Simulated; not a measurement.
# Co2VGa, r2SCAN: a self-consistent calculation at fixed positions

Program: an electronic-structure code (development build), plane waves with its own PAW datasets. The cell matches entry 1524871 of the Crystallography Open Database, at 0.994 times its volume per atom.

## Input

Lengths are in Å, energies in eV and positions fractional. Keys for the starting density, mixing and convergence are left out.

```yaml
crystal:
  lattice:
    - [0.0, 2.88517982, 2.88517982]
    - [2.88517982, 0.0, 2.88517982]
    - [2.88517982, 2.88517982, 0.0]
  atoms:
    - { symbol: Co, position: [0.25, 0.25, 0.25] }
    - { symbol: Co, position: [0.75, 0.75, 0.75] }
    - { symbol: V, position: [0.5, 0.5, 0.5] }
    - { symbol: Ga, position: [0.0, 0.0, 0.0] }
kpoints:
  mp_grid: { grid: [5, 5, 5], shift: [0.0, 0.0, 0.0] }
magnetization:
  spin_polarized: false
scf:
  occupations: { method: fermi_dirac }
  lower_state_search: "off"
hamiltonian:
  pseudopotentials: { kind: paw }
  xc: r2scan
basis:
  ecutwfc: 500
```

## Result

- Free energy: -16971.1016 eV per cell, -4242.7754 eV per atom (its zero depends on the PAW datasets)
- Energy extrapolated to zero smearing: -16970.9965 eV per cell
- Valence electrons: 60
- k-points at the start of the run: 10
- Spin: not polarised

Electrons near each atom are the smooth valence density's integral over a sphere (radii in Å: Co 1.39, V 1.40, Ga 1.40). The spheres may overlap, only waves up to 11 Å⁻¹ are summed, and the values aren't ionic charges.

| Atom | Electrons |
|---|---|
| Co 1 | 16.93 |
| Co 2 | 16.93 |
| V 3 | 12.30 |
| Ga 4 | 12.48 |

Long-wave Fourier components of the smooth valence density, as its integral over the cell times exp(-iG·r), in electrons:

| h k l | d, Å | Re | Im |
|---|---|---|---|
| 0 0 1 | 3.332 | 0.69 | 0.00 |
| 0 1 0 | 3.332 | 0.69 | 0.00 |
| 1 0 0 | 3.332 | 0.69 | 0.00 |
| 1 1 1 | 3.332 | 0.69 | 0.00 |
| 0 1 1 | 2.885 | -7.81 | 0.00 |
| 1 0 1 | 2.885 | -7.81 | 0.00 |
| 1 1 0 | 2.885 | -7.81 | 0.00 |
| 0 1 -1 | 2.040 | 32.2 | 0.00 |
| 1 0 -1 | 2.040 | 32.2 | 0.00 |
| 1 1 2 | 2.040 | 32.2 | 0.00 |
| 1 2 1 | 2.040 | 32.2 | 0.00 |
| 1 -1 0 | 2.040 | 32.2 | 0.00 |
| 2 1 1 | 2.040 | 32.2 | 0.00 |
| 0 1 2 | 1.740 | 1.48 | 0.00 |

This state isn't known to be the ground state.
